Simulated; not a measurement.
# Fe2V3TaO8, PBE: a self-consistent calculation at fixed positions

Program: an electronic-structure code (development build), plane waves with its own PAW datasets. The cell is a crystal's, with a point defect. It was generated, and needn't be a real material.

## Input

Lengths are in Å, energies in eV and positions fractional. Keys for the starting density, mixing and convergence are left out.

```yaml
crystal:
  lattice:
    - [-0.069547, 4.287201, 4.247084]
    - [4.333229, -0.132508, 4.310045]
    - [4.227574, 4.244507, -0.026854]
  atoms:
    - { symbol: Fe, position: [0.993893, 0.985617, 0.999492] }
    - { symbol: Fe, position: [0.255933, 0.235772, 0.268417] }
    - { symbol: V, position: [0.661119, 0.610084, 0.614567] }
    - { symbol: Ta, position: [0.125093, 0.613548, 0.628555] }
    - { symbol: V, position: [0.594332, 0.665413, 0.101079] }
    - { symbol: V, position: [0.612949, 0.140591, 0.64446] }
    - { symbol: O, position: [0.417479, 0.361775, 0.38121] }
    - { symbol: O, position: [0.385854, 0.886751, 0.862004] }
    - { symbol: O, position: [0.408582, 0.388665, 0.820661] }
    - { symbol: O, position: [0.871568, 0.411096, 0.857554] }
    - { symbol: O, position: [0.854571, 0.383003, 0.355547] }
    - { symbol: O, position: [0.877748, 0.840528, 0.872817] }
    - { symbol: O, position: [0.377367, 0.849012, 0.384209] }
    - { symbol: O, position: [0.86914, 0.863802, 0.383549] }
kpoints:
  mp_grid: { grid: [4, 4, 4], shift: [0.5, 0.5, 0.5] }
magnetization:
  spin_polarized: false
scf:
  occupations: { method: fermi_dirac }
  lower_state_search: "off"
hamiltonian:
  pseudopotentials: { kind: paw }
  xc: pbe
basis:
  ecutwfc: 420
```

## Result

- Free energy: -32171.7246 eV per cell, -2297.9803 eV per atom (its zero depends on the PAW datasets)
- Energy extrapolated to zero smearing: -32171.3795 eV per cell
- Valence electrons: 132
- k-points at the start of the run: 32
- Spin: not polarised

Electrons near each atom are the smooth valence density's integral over a sphere (radii in Å: Fe 1.40, V 1.40, Ta 1.40, O 0.95). The spheres may overlap, only waves up to 11 Å⁻¹ are summed, and the values aren't ionic charges.

| Atom | Electrons |
|---|---|
| Fe 1 | 15.96 |
| Fe 2 | 15.66 |
| V 3 | 12.60 |
| Ta 4 | 11.60 |
| V 5 | 12.66 |
| V 6 | 12.73 |
| O 7 | 5.71 |
| O 8 | 5.68 |
| O 9 | 5.77 |
| O 10 | 5.75 |
| O 11 | 5.63 |
| O 12 | 5.77 |
| O 13 | 5.71 |
| O 14 | 5.70 |

Long-wave Fourier components of the smooth valence density, as its integral over the cell times exp(-iG·r), in electrons:

| h k l | d, Å | Re | Im |
|---|---|---|---|
| 0 1 0 | 5.095 | -1.74 | 4.07 |
| 1 0 0 | 4.997 | -5.04 | 4.84 |
| 0 0 1 | 4.933 | -2.84 | 4.27 |
| 1 1 1 | 4.892 | -2.42 | -2.39 |
| 1 0 1 | 4.329 | -1.94 | 0.78 |
| 0 1 1 | 4.312 | 4.75 | 2.78 |
| 1 1 0 | 4.291 | -2.22 | -0.45 |
| 1 -1 0 | 3.119 | 23.6 | -6.65 |
| 0 1 -1 | 3.079 | 22.3 | 9.22 |
| 1 2 1 | 3.054 | 21.8 | 3.57 |
| 1 0 -1 | 3.030 | 24.7 | 1.32 |
| 2 1 1 | 3.017 | 25.3 | 4.70 |
| 1 1 2 | 2.995 | 21.0 | -4.26 |
| 1 -1 1 | 2.654 | 20.6 | -14.7 |

This state isn't known to be the ground state.
